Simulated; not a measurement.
# Cl, PBE: a self-consistent calculation at fixed positions

Program: an electronic-structure code (development build), plane waves with its own PAW datasets. The system is an isolated atom, molecule or cluster in a periodic box.

## Input

Lengths are in Å, energies in eV and positions fractional. Keys for the starting density, mixing and convergence are left out.

```yaml
crystal:
  lattice:
    - [10.365008, 0.0, 0.0]
    - [0.0, 10.365008, 0.0]
    - [0.0, 0.0, 10.365008]
  atoms:
    - { symbol: Cl, position: [0.5, 0.5, 0.5], spin: 2.0 }
kpoints:
  mp_grid: { grid: [1, 1, 1], shift: [0.0, 0.0, 0.0] }
magnetization:
  spin_polarized: true
scf:
  occupations: { method: fermi_dirac }
hamiltonian:
  pseudopotentials: { kind: paw }
  xc: pbe
basis:
  ecutwfc: 420
total_charge: 1
```

## Result

- Free energy: -1067.1944 eV per cell, -1067.1944 eV per atom (its zero depends on the PAW datasets)
- Energy extrapolated to zero smearing: -1067.1550 eV per cell
- Valence electrons: 6
- k-points at the start of the run: 1 (the crystal's symmetry wasn't imposed)
- Spin: collinear
- Total spin moment of the cell: about 2.0 μB

Electrons near each atom are the smooth valence density's integral over a sphere (radii in Å: Cl 1.28). The spheres may overlap, only waves up to 11 Å⁻¹ are summed, and the values aren't ionic charges. The spin moments are the program's own, from other spheres that don't overlap.

| Atom | Electrons | Spin moment, μB |
|---|---|---|
| Cl 1 | 5.29 | 2.00 |

Long-wave Fourier components of the smooth valence density, as its integral over the cell times exp(-iG·r), in electrons:

| h k l | d, Å | Re | Im |
|---|---|---|---|
| 0 0 1 | 10.365 | -5.67 | 0.00 |
| 0 1 0 | 10.365 | -5.69 | 0.00 |
| 1 0 0 | 10.365 | -5.70 | 0.00 |
| 0 1 1 | 7.329 | 5.33 | 0.00 |
| 0 1 -1 | 7.329 | 5.42 | 0.00 |
| 1 0 1 | 7.329 | 5.37 | 0.00 |
| 1 0 -1 | 7.329 | 5.41 | 0.00 |
| 1 1 0 | 7.329 | 5.39 | 0.00 |
| 1 -1 0 | 7.329 | 5.42 | 0.00 |
| 1 1 1 | 5.984 | -5.03 | 0.00 |
| 1 1 -1 | 5.984 | -5.16 | 0.00 |
| 1 -1 1 | 5.984 | -5.14 | 0.00 |
| 1 -1 -1 | 5.984 | -5.10 | 0.00 |
| 0 0 2 | 5.183 | 4.78 | 0.00 |

This state isn't known to be the ground state.
